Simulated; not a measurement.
# Gd2Cu2Ga6, r2SCAN +U: a self-consistent calculation at fixed positions

Program: an electronic-structure code (development build), plane waves with its own PAW datasets. The cell is strained, with displaced atoms. It was generated, and needn't be a real material.

## Input

Lengths are in Å, energies in eV and positions fractional. Keys for the starting density, mixing and convergence are left out.

```yaml
crystal:
  lattice:
    - [0.023224, 8.129025, 0.021672]
    - [4.078522, 0.011612, -0.025434]
    - [2.077585, 2.024208, -5.160006]
  atoms:
    - { symbol: Gd, position: [0.091037, 0.120562, 0.760828], spin: 7.0 }
    - { symbol: Gd, position: [0.541472, 0.092826, 0.783868], spin: 7.0 }
    - { symbol: Cu, position: [0.260134, 0.517251, 0.958649], spin: 1.0 }
    - { symbol: Cu, position: [0.766865, 0.545769, 0.980723], spin: 1.0 }
    - { symbol: Ga, position: [0.436542, 0.365351, 0.270591] }
    - { symbol: Ga, position: [0.923588, 0.425405, 0.283082] }
    - { symbol: Ga, position: [0.181172, 0.862331, 0.256469] }
    - { symbol: Ga, position: [0.680113, 0.884976, 0.264919] }
    - { symbol: Ga, position: [0.350669, 0.763273, 0.520464] }
    - { symbol: Ga, position: [0.868274, 0.712651, 0.532602] }
kpoints:
  mp_grid: { grid: [3, 5, 4], shift: [0.5, 0.0, 0.0] }
magnetization:
  spin_polarized: true
scf:
  occupations: { method: gaussian, width: 0.0314 }
hamiltonian:
  pseudopotentials: { kind: paw }
  xc: r2scan
  hubbard:
    projectors: all-electron-ortho-atomic
    sites:
      - { species: Cu, l: d, u_eff: 5.89 }
      - { species: Gd, l: f, u_eff: 2.82 }
basis:
  ecutwfc: 500
```

## Result

- Free energy: -54698.3231 eV per cell, -5469.8323 eV per atom (its zero depends on the PAW datasets)
- Energy extrapolated to zero smearing: -54698.3227 eV per cell
- Valence electrons: 152
- k-points at the start of the run: 31
- Spin: collinear
- Total spin moment of the cell: about 14.5 μB

Electrons near each atom are the smooth valence density's integral over a sphere (radii in Å: Gd 1.40, Cu 1.40, Ga 1.40). The spheres may overlap, only waves up to 11 Å⁻¹ are summed, and the values aren't ionic charges. The spin moments are the program's own, from other spheres that don't overlap.

| Atom | Electrons | Spin moment, μB |
|---|---|---|
| Gd 1 | 15.68 | 7.10 |
| Gd 2 | 15.68 | 7.13 |
| Cu 3 | 18.95 | 0.00 |
| Cu 4 | 18.87 | -0.01 |
| Ga 5 | 12.33 | -0.01 |
| Ga 6 | 12.42 | -0.01 |
| Ga 7 | 12.37 | -0.02 |
| Ga 8 | 12.27 | -0.01 |
| Ga 9 | 12.69 | -0.02 |
| Ga 10 | 12.58 | -0.02 |

Long-wave Fourier components of the smooth valence density, as its integral over the cell times exp(-iG·r), in electrons:

| h k l | d, Å | Re | Im |
|---|---|---|---|
| 1 0 0 | 7.576 | -0.71 | -4.66 |
| 1 0 1 | 5.233 | 4.01 | 0.18 |
| 0 0 1 | 5.152 | 10.4 | -5.83 |
| 0 1 1 | 3.808 | -11.5 | -0.58 |
| 2 0 0 | 3.788 | -20.0 | 8.06 |
| 0 1 0 | 3.776 | -15.2 | 13.4 |
| 2 0 1 | 3.774 | -12.9 | -8.76 |
| 1 0 -1 | 3.684 | -8.10 | 0.63 |
| 1 1 1 | 3.603 | 0.63 | -0.14 |
| 1 -1 0 | 3.573 | -2.74 | -8.31 |
| 1 -1 -1 | 3.232 | 7.67 | -0.84 |
| 1 1 0 | 3.214 | -11.1 | -0.67 |
| 2 1 1 | 2.887 | 29.2 | -1.39 |
| 2 -1 0 | 2.871 | 30.3 | -5.44 |

This state isn't known to be the ground state.
